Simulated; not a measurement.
# Ru3Zr3B3, PBEsol: a self-consistent calculation at fixed positions

Program: an electronic-structure code (development build), plane waves with its own PAW datasets. The cell is a known structure type with other elements put in, at an estimated volume. It was generated, and needn't be a real material.

## Input

Lengths are in Å, energies in eV and positions fractional. Keys for the starting density, mixing and convergence are left out.

```yaml
crystal:
  lattice:
    - [3.08024, 5.335132, 0.0]
    - [-3.08024, 5.335132, 0.0]
    - [0.0, 0.0, 3.384218]
  atoms:
    - { symbol: Ru, position: [0.248, 0.752, 0.0] }
    - { symbol: Ru, position: [0.752, 0.0, 0.0] }
    - { symbol: Ru, position: [0.0, 0.248, 0.0] }
    - { symbol: Zr, position: [0.58, 0.42, 0.5] }
    - { symbol: Zr, position: [0.42, 0.0, 0.5] }
    - { symbol: Zr, position: [0.0, 0.58, 0.5] }
    - { symbol: B, position: [0.0, 0.0, 0.5] }
    - { symbol: B, position: [0.3333, 0.3334, 0.0] }
    - { symbol: B, position: [0.6667, 0.6666, 0.0] }
kpoints:
  mp_grid: { grid: [4, 4, 5], shift: [0.0, 0.0, 0.5] }
magnetization:
  spin_polarized: false
scf:
  occupations: { method: cold, width: 0.1462 }
  lower_state_search: "off"
hamiltonian:
  pseudopotentials: { kind: paw }
  xc: pbesol
basis:
  ecutwfc: 420
```

## Result

- Free energy: -30298.8747 eV per cell, -3366.5416 eV per atom (its zero depends on the PAW datasets)
- Energy extrapolated to zero smearing: -30298.8743 eV per cell
- Valence electrons: 93
- k-points at the start of the run: 21
- Spin: not polarised

Electrons near each atom are the smooth valence density's integral over a sphere (radii in Å: Ru 1.40, Zr 1.40, B 1.15). The spheres may overlap, only waves up to 11 Å⁻¹ are summed, and the values aren't ionic charges.

| Atom | Electrons |
|---|---|
| Ru 1 | 15.66 |
| Ru 2 | 15.66 |
| Ru 3 | 15.66 |
| Zr 4 | 10.47 |
| Zr 5 | 10.47 |
| Zr 6 | 10.47 |
| B 7 | 3.03 |
| B 8 | 2.96 |
| B 9 | 2.96 |

Long-wave Fourier components of the smooth valence density, as its integral over the cell times exp(-iG·r), in electrons:

| h k l | d, Å | Re | Im |
|---|---|---|---|
| 0 1 0 | 5.335 | 6.70 | 0.00 |
| 1 0 0 | 5.335 | 6.70 | 0.00 |
| 1 1 0 | 5.335 | 6.70 | 0.00 |
| 0 0 1 | 3.384 | 13.4 | 0.00 |
| 1 2 0 | 3.080 | -12.8 | 8.43 |
| 1 -1 0 | 3.080 | -12.8 | 8.43 |
| 2 1 0 | 3.080 | -12.8 | -8.43 |
| 0 1 1 | 2.858 | 11.1 | 0.00 |
| 0 1 -1 | 2.858 | 11.1 | 0.00 |
| 1 0 1 | 2.858 | 11.1 | 0.00 |
| 1 0 -1 | 2.858 | 11.1 | 0.00 |
| 1 1 1 | 2.858 | 11.1 | 0.00 |
| 1 1 -1 | 2.858 | 11.1 | 0.00 |
| 0 2 0 | 2.668 | 1.99 | 0.00 |

This state isn't known to be the ground state.
